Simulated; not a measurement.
# LaH2, r2SCAN: a self-consistent calculation at fixed positions

Program: an electronic-structure code (development build), plane waves with its own PAW datasets. The cell is a known structure type with other elements put in, at an estimated volume. It was generated, and needn't be a real material.

## Input

Lengths are in Å, energies in eV and positions fractional. Keys for the starting density, mixing and convergence are left out.

```yaml
crystal:
  lattice:
    - [0.0, 2.770542, 2.770542]
    - [2.770542, 0.0, 2.770542]
    - [2.770542, 2.770542, 0.0]
  atoms:
    - { symbol: La, position: [0.0, 0.0, 0.0] }
    - { symbol: H, position: [0.25, 0.25, 0.25] }
    - { symbol: H, position: [0.75, 0.75, 0.75] }
kpoints:
  mp_grid: { grid: [6, 6, 6], shift: [0.0, 0.0, 0.0] }
magnetization:
  spin_polarized: false
scf:
  occupations: { method: fermi_dirac }
  lower_state_search: "off"
hamiltonian:
  pseudopotentials: { kind: paw }
  xc: r2scan
basis:
  ecutwfc: 500
```

## Result

- Free energy: -6298.7563 eV per cell, -2099.5854 eV per atom (its zero depends on the PAW datasets)
- Energy extrapolated to zero smearing: -6298.7466 eV per cell
- Valence electrons: 13
- k-points at the start of the run: 16
- Spin: not polarised

Electrons near each atom are the smooth valence density's integral over a sphere (radii in Å: La 1.40, H 0.66). The spheres may overlap, only waves up to 11 Å⁻¹ are summed, and the values aren't ionic charges.

| Atom | Electrons |
|---|---|
| La 1 | 8.19 |
| H 2 | 0.70 |
| H 3 | 0.70 |

Long-wave Fourier components of the smooth valence density, as its integral over the cell times exp(-iG·r), in electrons:

| h k l | d, Å | Re | Im |
|---|---|---|---|
| 0 0 1 | 3.199 | 4.38 | 0.00 |
| 0 1 0 | 3.199 | 4.38 | 0.00 |
| 1 0 0 | 3.199 | 4.38 | 0.00 |
| 1 1 1 | 3.199 | 4.38 | 0.00 |
| 0 1 1 | 2.771 | 2.00 | 0.00 |
| 1 0 1 | 2.771 | 2.00 | 0.00 |
| 1 1 0 | 2.771 | 2.00 | 0.00 |
| 0 1 -1 | 1.959 | 2.30 | 0.00 |
| 1 0 -1 | 1.959 | 2.30 | 0.00 |
| 1 1 2 | 1.959 | 2.30 | 0.00 |
| 1 2 1 | 1.959 | 2.30 | 0.00 |
| 1 -1 0 | 1.959 | 2.30 | 0.00 |
| 2 1 1 | 1.959 | 2.30 | 0.00 |
| 0 1 2 | 1.671 | 0.51 | 0.00 |

This state isn't known to be the ground state.
